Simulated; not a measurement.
# Pd2Rb6, PBEsol with spin-orbit coupling: a self-consistent calculation at fixed positions

Program: an electronic-structure code (development build), plane waves with its own PAW datasets. The cell is a known structure type with other elements put in, at an estimated volume. It was generated, and needn't be a real material.

## Input

Lengths are in Å, energies in eV and positions fractional. Keys for the starting density, mixing and convergence are left out.

```yaml
crystal:
  lattice:
    - [3.10771005, 5.38270742, 0.0]
    - [-3.10771005, 5.38270742, 0.0]
    - [0.0, 0.0, 10.99922203]
  atoms:
    - { symbol: Pd, position: [0.3333, 0.3334, 0.25], spin: 1, spin_axis: [0.0, 0.0, 1.0] }
    - { symbol: Pd, position: [0.6666, 0.6667, 0.75], spin: 1, spin_axis: [0.0, 0.0, 1.0] }
    - { symbol: Rb, position: [0.0, 0.0, 0.25] }
    - { symbol: Rb, position: [0.0, 0.0, 0.75] }
    - { symbol: Rb, position: [0.3333, 0.3334, 0.583] }
    - { symbol: Rb, position: [0.6666, 0.6667, 0.083] }
    - { symbol: Rb, position: [0.3333, 0.3334, 0.917] }
    - { symbol: Rb, position: [0.6667, 0.6667, 0.417] }
kpoints:
  mp_grid: { grid: [4, 4, 2], shift: [0.0, 0.0, 0.0] }
magnetization:
  noncollinear: true
  spin_orbit: true
scf:
  occupations: { method: gaussian, width: 0.0491 }
hamiltonian:
  pseudopotentials: { kind: paw_fr }
  xc: pbesol
basis:
  ecutwfc: 420
```

## Result

- Free energy: -33120.4546 eV per cell, -4140.0568 eV per atom (its zero depends on the PAW datasets)
- Energy extrapolated to zero smearing: -33120.4491 eV per cell
- Valence electrons: 90
- k-points at the start of the run: 32
- Spin: spinor wavefunctions, with every site's spin moment under 0.01 μB

Electrons near each atom are the smooth valence density's integral over a sphere (radii in Å: Pd 1.40, Rb 1.40). The spheres may overlap, only waves up to 11 Å⁻¹ are summed, and the values aren't ionic charges.

| Atom | Electrons |
|---|---|
| Pd 1 | 17.06 |
| Pd 2 | 17.06 |
| Rb 3 | 7.45 |
| Rb 4 | 7.45 |
| Rb 5 | 7.45 |
| Rb 6 | 7.45 |
| Rb 7 | 7.45 |
| Rb 8 | 7.45 |

Long-wave Fourier components of the smooth valence density, as its integral over the cell times exp(-iG·r), in electrons:

| h k l | d, Å | Re | Im |
|---|---|---|---|
| 0 0 2 | 5.500 | -31.9 | 0.00 |
| 0 1 0 | 5.383 | -15.8 | 0.01 |
| 1 0 0 | 5.383 | -15.8 | -0.01 |
| 1 1 0 | 5.383 | -15.8 | 0.00 |
| 0 1 1 | 4.835 | -15.7 | 0.00 |
| 0 1 -1 | 4.835 | 15.7 | 0.00 |
| 1 0 1 | 4.835 | -15.7 | -0.01 |
| 1 0 -1 | 4.835 | 15.7 | 0.00 |
| 1 1 1 | 4.835 | 15.7 | 0.00 |
| 1 1 -1 | 4.835 | -15.7 | 0.00 |
| 0 1 2 | 3.847 | -2.36 | 0.00 |
| 0 1 -2 | 3.847 | -2.36 | 0.00 |
| 1 0 2 | 3.847 | -2.36 | 0.01 |
| 1 0 -2 | 3.847 | -2.36 | 0.00 |

This state isn't known to be the ground state.
